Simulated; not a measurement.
# PdCrS2, HSE06: a self-consistent calculation at fixed positions

Program: an electronic-structure code (development build), plane waves with its own PAW datasets. The cell is a known structure type with other elements put in, then strained and with its atoms displaced. It was generated, and needn't be a real material.

## Input

Lengths are in Å, energies in eV and positions fractional. Keys for the starting density, mixing and convergence are left out.

```yaml
crystal:
  lattice:
    - [1.797259, 2.995273, -0.099138]
    - [-1.690293, 2.933516, 0.016194]
    - [-1.962895, 0.858866, 7.331935]
  atoms:
    - { symbol: Pd, position: [0.835827, 0.323122, 0.50294], spin: 1.0 }
    - { symbol: Cr, position: [0.327259, 0.341033, 0.997295], spin: -3.0 }
    - { symbol: S, position: [0.942311, 0.129184, 0.813775], spin: 0.0 }
    - { symbol: S, position: [0.716356, 0.544879, 0.172998], spin: 0.0 }
kpoints:
  mp_grid: { grid: [4, 4, 2], shift: [0, 0, 0] }
magnetization:
  spin_polarized: true
scf:
  occupations: { method: fermi_dirac }
hamiltonian:
  pseudopotentials: { kind: paw }
  xc: hse06
basis:
  ecutwfc: 420
```

## Result

The hybrid ran on the mesh above. Its free energy and density were then corrected to a 6×6×3 mesh, by adding the change that a PBE run showed between the two meshes.

- Free energy: -12159.4600 eV per cell, -3039.8650 eV per atom (its zero depends on the PAW datasets)
- Valence electrons: 44
- k-points at the start of the run: 20
- Spin: collinear
- Total spin moment of the cell: about -2.6 μB

Electrons near each atom are the smooth valence density's integral over a sphere (radii in Å: Pd 1.40, Cr 1.40, S 1.32). The spheres may overlap, only waves up to 11 Å⁻¹ are summed, and the values aren't ionic charges. The spin moments are the program's own, from other spheres that don't overlap.

| Atom | Electrons | Spin moment, μB |
|---|---|---|
| Pd 1 | 17.15 | 0.21 |
| Cr 2 | 13.53 | -2.72 |
| S 3 | 5.56 | 0.08 |
| S 4 | 5.52 | 0.08 |

Long-wave Fourier components of the smooth valence density, as its integral over the cell times exp(-iG·r), in electrons:

| h k l | d, Å | Re | Im |
|---|---|---|---|
| 0 0 1 | 7.274 | 0.74 | 0.71 |
| 0 0 2 | 3.637 | 19.3 | -0.51 |
| 1 0 -1 | 2.989 | -11.0 | -19.4 |
| 1 0 0 | 2.989 | 3.48 | 5.15 |
| 0 1 1 | 2.947 | 2.28 | 5.72 |
| 1 1 0 | 2.946 | 3.78 | -5.24 |
| 1 1 1 | 2.840 | -10.8 | 17.8 |
| 0 1 0 | 2.824 | -10.4 | -18.5 |
| 0 1 2 | 2.647 | -7.69 | -13.2 |
| 1 1 -1 | 2.632 | -8.21 | 13.0 |
| 1 0 -2 | 2.585 | -1.35 | -1.52 |
| 1 0 1 | 2.584 | -7.61 | -12.9 |
| 0 0 3 | 2.425 | -4.81 | 0.55 |
| 1 1 2 | 2.422 | -1.03 | 1.07 |

This state isn't known to be the ground state. A hybrid can settle in a wrong state on a partly filled d or f shell, so these values are doubtful.
